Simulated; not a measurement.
# O6B2Lu2, PBE: a self-consistent calculation at fixed positions

Program: an electronic-structure code (development build), plane waves with its own PAW datasets. The cell is a known structure type with other elements put in, at an estimated volume. It was generated, and needn't be a real material.

## Input

Lengths are in Å, energies in eV and positions fractional. Keys for the starting density, mixing and convergence are left out.

```yaml
crystal:
  lattice:
    - [1.998684, 3.461822, 0.0]
    - [-1.998684, 3.461822, 0.0]
    - [0.0, 0.0, 8.345578]
  atoms:
    - { symbol: O, position: [0.148, 0.148, 0.25] }
    - { symbol: O, position: [0.852, 0.296, 0.75] }
    - { symbol: O, position: [0.704, 0.148, 0.25] }
    - { symbol: O, position: [0.852, 0.852, 0.75] }
    - { symbol: O, position: [0.148, 0.704, 0.25] }
    - { symbol: O, position: [0.296, 0.852, 0.75] }
    - { symbol: B, position: [0.3333, 0.3334, 0.25] }
    - { symbol: B, position: [0.6666, 0.6667, 0.75] }
    - { symbol: Lu, position: [0.0, 0.0, 0.0] }
    - { symbol: Lu, position: [0.0, 0.0, 0.5] }
kpoints:
  mp_grid: { grid: [5, 5, 2], shift: [0.0, 0.0, 0.0] }
magnetization:
  spin_polarized: false
scf:
  occupations: { method: fermi_dirac, width: 0.0216 }
  lower_state_search: "off"
hamiltonian:
  pseudopotentials: { kind: paw }
  xc: pbe
basis:
  ecutwfc: 420
```

## Result

- Free energy: -33172.0307 eV per cell, -3317.2031 eV per atom (its zero depends on the PAW datasets)
- Energy extrapolated to zero smearing: -33172.0222 eV per cell
- Valence electrons: 92
- k-points at the start of the run: 18
- Spin: not polarised

Electrons near each atom are the smooth valence density's integral over a sphere (radii in Å: O 0.95, B 1.15, Lu 1.40). The spheres may overlap, only waves up to 11 Å⁻¹ are summed, and the values aren't ionic charges.

| Atom | Electrons |
|---|---|
| O 1 | 6.00 |
| O 2 | 6.00 |
| O 3 | 6.00 |
| O 4 | 6.00 |
| O 5 | 6.01 |
| O 6 | 6.01 |
| B 7 | 6.75 |
| B 8 | 6.75 |
| Lu 9 | 22.90 |
| Lu 10 | 22.90 |

Long-wave Fourier components of the smooth valence density, as the integral over the cell of the density times exp(-iG·r), in electrons:

| h k l | d, Å | Re | Im |
|---|---|---|---|
| 0 0 2 | 4.173 | 4.97 | 0.00 |
| 0 1 0 | 3.462 | 44.2 | 0.00 |
| 1 0 0 | 3.462 | 44.2 | 0.00 |
| 1 1 0 | 3.462 | 44.2 | 0.00 |
| 0 1 1 | 3.198 | -8.39 | 0.00 |
| 0 1 -1 | 3.198 | 8.39 | 0.00 |
| 1 0 1 | 3.198 | -8.39 | 0.00 |
| 1 0 -1 | 3.198 | 8.39 | 0.00 |
| 1 1 1 | 3.198 | 8.39 | 0.00 |
| 1 1 -1 | 3.198 | -8.39 | 0.00 |
| 0 1 2 | 2.664 | 25.6 | 0.00 |
| 0 1 -2 | 2.664 | 25.6 | 0.00 |
| 1 0 2 | 2.664 | 25.6 | 0.00 |
| 1 0 -2 | 2.664 | 25.6 | 0.00 |

This state isn't known to be the ground state.
